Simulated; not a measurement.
# BrHf2, a composed functional: a self-consistent calculation at fixed positions

Program: an electronic-structure code (development build), plane waves with its own PAW datasets. The cell is a known structure type with other elements put in, then strained and with its atoms displaced. It was generated, and needn't be a real material.

## Input

Lengths are in Å, energies in eV and positions fractional. Keys for the starting density, mixing and convergence are left out.

```yaml
crystal:
  lattice:
    - [0.033003, 3.315212, 3.146052]
    - [3.265265, -0.015396, 3.194451]
    - [3.122114, 3.220461, 0.127754]
  atoms:
    - { symbol: Br, position: [0.001646, 0.008047, 0.992565] }
    - { symbol: Hf, position: [0.249057, 0.244894, 0.258149] }
    - { symbol: Hf, position: [0.75225, 0.741693, 0.74412] }
kpoints:
  mp_grid: { grid: [3, 3, 3], shift: [0, 0, 0] }
magnetization:
  spin_polarized: false
scf:
  occupations: { method: fermi_dirac, width: 0.0498 }
hamiltonian:
  pseudopotentials: { kind: paw }
  xc:
    exchange: pbe
    correlation: pbe
    exx: { coeff: 0.307, omega: 0.275 }
basis:
  ecutwfc: 420
```

## Result

The hybrid ran on the mesh above. Its free energy and density were then corrected to a 5×5×5 mesh, by adding the change that a PBE run showed between the two meshes.

- Free energy: -34226.8499 eV per cell, -11408.9500 eV per atom (its zero depends on the PAW datasets)
- Valence electrons: 59
- k-points at the start of the run: 14
- Spin: not polarised

Electrons near each atom are the smooth valence density's integral over a sphere (radii in Å: Br 1.40, Hf 1.40). The spheres may overlap, only waves up to 11 Å⁻¹ are summed, and the values aren't ionic charges.

| Atom | Electrons |
|---|---|
| Br 1 | 6.52 |
| Hf 2 | 24.05 |
| Hf 3 | 24.04 |

Long-wave Fourier components of the smooth valence density, as its integral over the cell times exp(-iG·r), in electrons:

| h k l | d, Å | Re | Im |
|---|---|---|---|
| 0 1 0 | 3.756 | 3.34 | -0.21 |
| 1 1 1 | 3.735 | 5.47 | 0.00 |
| 1 0 0 | 3.675 | 4.04 | -0.04 |
| 0 0 1 | 3.535 | 1.71 | 0.17 |
| 1 0 1 | 3.273 | -33.5 | 0.54 |
| 0 1 1 | 3.172 | -32.8 | -1.28 |
| 1 1 0 | 3.102 | -32.4 | -1.55 |
| 1 -1 0 | 2.319 | 29.7 | -1.25 |
| 1 2 1 | 2.283 | 29.1 | 1.94 |
| 2 1 1 | 2.282 | 29.2 | 0.71 |
| 1 1 2 | 2.239 | 28.5 | 0.69 |
| 0 1 -1 | 2.223 | 28.4 | 1.21 |
| 1 0 -1 | 2.158 | 27.4 | 0.02 |
| 2 0 1 | 1.981 | 1.24 | 0.02 |

This state isn't known to be the ground state.
